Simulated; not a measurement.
# K4Ni2Ag2S8, a composed functional: a self-consistent calculation at fixed positions

Program: an electronic-structure code (development build), plane waves with its own PAW datasets. The cell is a known structure type with other elements put in, at an estimated volume. It was generated, and needn't be a real material.

## Input

Lengths are in Å, energies in eV and positions fractional. Keys for the starting density, mixing and convergence are left out.

```yaml
crystal:
  lattice:
    - [-5.86540127, 0.0, 0.0]
    - [2.93270063, 0.0, 11.26011593]
    - [2.93270063, 6.53456377, 0.0]
  atoms:
    - { symbol: K, position: [0.1942, 0.3884, 0.75] }
    - { symbol: K, position: [0.5558, 0.1116, 0.75] }
    - { symbol: K, position: [0.8058, 0.6116, 0.25] }
    - { symbol: K, position: [0.4442, 0.8884, 0.25] }
    - { symbol: Ni, position: [0.625, 0.25, 0.25] }
    - { symbol: Ni, position: [0.375, 0.75, 0.75] }
    - { symbol: Ag, position: [0.125, 0.25, 0.25] }
    - { symbol: Ag, position: [0.875, 0.75, 0.75] }
    - { symbol: S, position: [0.8718, 0.1352, 0.4522] }
    - { symbol: S, position: [0.2634, 0.1352, 0.0478] }
    - { symbol: S, position: [0.7844, 0.3648, 0.0478] }
    - { symbol: S, position: [0.5804, 0.3648, 0.4522] }
    - { symbol: S, position: [0.1282, 0.8648, 0.5478] }
    - { symbol: S, position: [0.7366, 0.8648, 0.9522] }
    - { symbol: S, position: [0.2156, 0.6352, 0.9522] }
    - { symbol: S, position: [0.4196, 0.6352, 0.5478] }
kpoints:
  mp_grid: { grid: [4, 2, 3], shift: [0.5, 0.0, 0.5] }
magnetization:
  spin_polarized: false
scf:
  occupations: { method: fermi_dirac, width: 0.021 }
  lower_state_search: "off"
hamiltonian:
  pseudopotentials: { kind: paw }
  xc: { exchange: r2scan, correlation: pbe }
basis:
  ecutwfc: 500
```

## Result

- Free energy: -40321.8257 eV per cell, -2520.1141 eV per atom (its zero depends on the PAW datasets)
- Energy extrapolated to zero smearing: -40321.8145 eV per cell
- Valence electrons: 158
- k-points at the start of the run: 12
- Spin: not polarised

Electrons near each atom are the smooth valence density's integral over a sphere (radii in Å: K 1.40, Ni 1.38, Ag 1.40, S 1.32). The spheres may overlap, only waves up to 11 Å⁻¹ are summed, and the values aren't ionic charges.

| Atom | Electrons |
|---|---|
| K 1 | 7.81 |
| K 2 | 7.81 |
| K 3 | 7.81 |
| K 4 | 7.81 |
| Ni 5 | 17.92 |
| Ni 6 | 17.92 |
| Ag 7 | 18.04 |
| Ag 8 | 18.04 |
| S 9 | 5.25 |
| S 10 | 5.25 |
| S 11 | 5.25 |
| S 12 | 5.25 |
| S 13 | 5.25 |
| S 14 | 5.25 |
| S 15 | 5.25 |
| S 16 | 5.25 |

Long-wave Fourier components of the smooth valence density, as its integral over the cell times exp(-iG·r), in electrons:

| h k l | d, Å | Re | Im |
|---|---|---|---|
| 0 1 1 | 5.652 | -55.8 | 0.00 |
| 0 1 -1 | 5.652 | 55.8 | 0.00 |
| 0 2 0 | 5.630 | -66.1 | 0.00 |
| 1 0 0 | 5.206 | -8.57 | 0.00 |
| 1 0 -1 | 5.206 | -8.57 | 0.00 |
| 1 -1 0 | 5.206 | -8.57 | 0.00 |
| 1 -1 -1 | 5.206 | 8.56 | 0.00 |
| 1 1 0 | 4.357 | -3.42 | 0.00 |
| 1 1 -1 | 4.357 | 3.42 | 0.00 |
| 1 -2 0 | 4.357 | -3.42 | 0.00 |
| 1 -2 -1 | 4.357 | -3.42 | 0.00 |
| 1 0 1 | 3.456 | 11.5 | 0.00 |
| 1 -1 1 | 3.456 | -11.5 | 0.00 |
| 1 0 -2 | 3.456 | 11.5 | 0.00 |

This state isn't known to be the ground state.
